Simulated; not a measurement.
# OsBi2, PBEsol: a self-consistent calculation at fixed positions

Program: an electronic-structure code (development build), plane waves with its own PAW datasets. The cell is a known structure type with other elements put in, at an estimated volume. It was generated, and needn't be a real material.

## Input

Lengths are in Å, energies in eV and positions fractional. Keys for the starting density, mixing and convergence are left out.

```yaml
crystal:
  lattice:
    - [0.0, 3.359541, 0.0]
    - [3.359541, 0.0, 0.0]
    - [1.679771, 1.679771, -6.486752]
  atoms:
    - { symbol: Os, position: [0.0, 0.0, 0.0] }
    - { symbol: Bi, position: [0.363, 0.363, 0.274] }
    - { symbol: Bi, position: [0.637, 0.637, 0.726] }
kpoints:
  mp_grid: { grid: [6, 6, 3], shift: [0.5, 0.5, 0.5] }
magnetization:
  spin_polarized: false
scf:
  occupations: { method: fermi_dirac }
  lower_state_search: "off"
hamiltonian:
  pseudopotentials: { kind: paw }
  xc: pbesol
basis:
  ecutwfc: 420
```

## Result

- Free energy: -35733.6311 eV per cell, -11911.2104 eV per atom (its zero depends on the PAW datasets)
- Energy extrapolated to zero smearing: -35733.6005 eV per cell
- Valence electrons: 46
- k-points at the start of the run: 33
- Spin: not polarised

Electrons near each atom are the smooth valence density's integral over a sphere (radii in Å: Os 1.40, Bi 1.40). The spheres may overlap, only waves up to 11 Å⁻¹ are summed, and the values aren't ionic charges.

| Atom | Electrons |
|---|---|
| Os 1 | 14.62 |
| Bi 2 | 12.85 |
| Bi 3 | 12.85 |

Long-wave Fourier components of the smooth valence density, as its integral over the cell times exp(-iG·r), in electrons:

| h k l | d, Å | Re | Im |
|---|---|---|---|
| 0 0 1 | 6.487 | 10.2 | 0.00 |
| 0 1 0 | 3.252 | -1.28 | 0.00 |
| 0 1 1 | 3.252 | -1.28 | 0.00 |
| 1 0 0 | 3.252 | -1.28 | 0.00 |
| 1 0 1 | 3.252 | -1.28 | 0.00 |
| 0 0 2 | 3.243 | -6.56 | 0.00 |
| 0 1 2 | 2.653 | 19.4 | 0.00 |
| 0 1 -1 | 2.653 | 19.4 | 0.00 |
| 1 0 2 | 2.653 | 19.4 | 0.00 |
| 1 0 -1 | 2.653 | 19.4 | 0.00 |
| 1 1 1 | 2.376 | 18.5 | 0.00 |
| 1 -1 0 | 2.376 | 18.5 | 0.00 |
| 1 1 2 | 2.231 | 4.49 | 0.00 |
| 1 1 0 | 2.231 | 4.49 | 0.00 |

This state isn't known to be the ground state.
